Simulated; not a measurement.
# Be2Li2P2, PBE: a self-consistent calculation at fixed positions

Program: an electronic-structure code (development build), plane waves with its own PAW datasets. The cell is disordered. It was generated, and needn't be a real material.

## Input

Lengths are in Å, energies in eV and positions fractional. Keys for the starting density, mixing and convergence are left out.

```yaml
crystal:
  lattice:
    - [4.184571, -0.095426, 0.611139]
    - [0.176999, 4.802375, -0.612424]
    - [-0.106344, 0.474167, 4.338045]
  atoms:
    - { symbol: Be, position: [0.490944, 0.142156, 0.540711] }
    - { symbol: Be, position: [0.477903, 0.018104, 0.04088] }
    - { symbol: Li, position: [0.523787, 0.515141, 0.930204] }
    - { symbol: Li, position: [0.991612, 0.317946, 0.257588] }
    - { symbol: P, position: [0.974567, 0.816965, 0.072644] }
    - { symbol: P, position: [0.195209, 0.734398, 0.54492] }
kpoints:
  mp_grid: { grid: [4, 4, 4], shift: [0.5, 0.0, 0.0] }
magnetization:
  spin_polarized: false
scf:
  occupations: { method: fermi_dirac }
  lower_state_search: "off"
hamiltonian:
  pseudopotentials: { kind: paw }
  xc: pbe
basis:
  ecutwfc: 420
```

## Result

- Free energy: -2105.2175 eV per cell, -350.8696 eV per atom (its zero depends on the PAW datasets)
- Energy extrapolated to zero smearing: -2105.1859 eV per cell
- Valence electrons: 20
- k-points at the start of the run: 32
- Spin: not polarised

Electrons near each atom are the smooth valence density's integral over a sphere (radii in Å: Be 1.31, Li 1.40, P 1.39). The spheres may overlap, only waves up to 11 Å⁻¹ are summed, and the values aren't ionic charges.

| Atom | Electrons |
|---|---|
| Be 1 | 1.63 |
| Be 2 | 1.86 |
| Li 3 | 2.89 |
| Li 4 | 2.84 |
| P 5 | 4.59 |
| P 6 | 4.46 |

Long-wave Fourier components of the smooth valence density, as the integral over the cell of the density times exp(-iG·r), in electrons:

| h k l | d, Å | Re | Im |
|---|---|---|---|
| 0 1 0 | 4.844 | -0.24 | 3.40 |
| 0 0 1 | 4.334 | 1.78 | -1.77 |
| 1 0 0 | 4.201 | 1.80 | -2.06 |
| 0 1 -1 | 3.260 | 0.97 | 0.79 |
| 1 0 1 | 3.210 | -0.05 | -1.10 |
| 0 1 1 | 3.201 | -1.96 | -0.19 |
| 1 -1 0 | 3.177 | -0.76 | -1.31 |
| 1 1 0 | 3.170 | 2.40 | 1.02 |
| 1 0 -1 | 2.854 | -1.30 | 4.96 |
| 1 -1 1 | 2.695 | 4.57 | 0.14 |
| 1 1 1 | 2.657 | -0.50 | 1.67 |
| 1 1 -1 | 2.471 | 1.90 | -1.42 |
| 1 -1 -1 | 2.448 | 1.60 | -1.58 |
| 0 2 0 | 2.422 | -0.74 | 1.07 |

This state isn't known to be the ground state.
